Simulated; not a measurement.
# SnNiPr, a composed functional: a self-consistent calculation at fixed positions

Program: an electronic-structure code (development build), plane waves with its own PAW datasets. The cell is a known structure type with other elements put in, at an estimated volume. It was generated, and needn't be a real material.

## Input

Lengths are in Å, energies in eV and positions fractional. Keys for the starting density, mixing and convergence are left out.

```yaml
crystal:
  lattice:
    - [0.0, 3.317115, 3.317115]
    - [3.317115, 0.0, 3.317115]
    - [3.317115, 3.317115, 0.0]
  atoms:
    - { symbol: Sn, position: [0.0, 0.0, 0.0] }
    - { symbol: Ni, position: [0.25, 0.25, 0.25] }
    - { symbol: Pr, position: [0.5, 0.5, 0.5] }
kpoints:
  mp_grid: { grid: [3, 3, 3], shift: [0, 0, 0] }
magnetization:
  spin_polarized: false
scf:
  occupations: { method: fermi_dirac }
hamiltonian:
  pseudopotentials: { kind: paw }
  xc: { exchange: pbe, correlation: pbe, exx: { coeff: 0.387 } }
basis:
  ecutwfc: 420
```

## Result

The hybrid ran on the mesh above. Its free energy and density were then corrected to a 5×5×5 mesh, by adding the change that a PBE run showed between the two meshes.

- Free energy: -18804.0253 eV per cell, -6268.0084 eV per atom (its zero depends on the PAW datasets)
- Valence electrons: 45
- Spin: not polarised

Electrons near each atom are the smooth valence density's integral over a sphere (radii in Å: Sn 1.40, Ni 1.38, Pr 1.40). The spheres may overlap, only waves up to 11 Å⁻¹ are summed, and the values aren't ionic charges.

| Atom | Electrons |
|---|---|
| Sn 1 | 12.25 |
| Ni 2 | 17.66 |
| Pr 3 | 10.29 |

Long-wave Fourier components of the smooth valence density, as the integral over the cell of the density times exp(-iG·r), in electrons:

| h k l | d, Å | Re | Im |
|---|---|---|---|
| 0 0 1 | 3.830 | 2.43 | -15.1 |
| 0 1 0 | 3.830 | 2.43 | -15.1 |
| 1 0 0 | 3.830 | 2.43 | -15.1 |
| 1 1 1 | 3.830 | 2.47 | 15.2 |
| 0 1 1 | 3.317 | 0.78 | -0.01 |
| 1 0 1 | 3.317 | 0.78 | -0.01 |
| 1 1 0 | 3.317 | 0.78 | -0.01 |
| 0 1 -1 | 2.346 | 21.8 | 0.00 |
| 1 0 -1 | 2.346 | 21.8 | 0.00 |
| 1 1 2 | 2.346 | 21.8 | 0.03 |
| 1 2 1 | 2.346 | 21.8 | 0.03 |
| 1 -1 0 | 2.346 | 21.8 | 0.00 |
| 2 1 1 | 2.346 | 21.8 | 0.03 |
| 0 1 2 | 2.000 | 2.76 | 10.5 |

A later search on this cell and these settings reached a state 139 meV per atom lower, so the state above isn't the ground state. Spin polarisation was switched off, and a magnetic state may lie much lower.
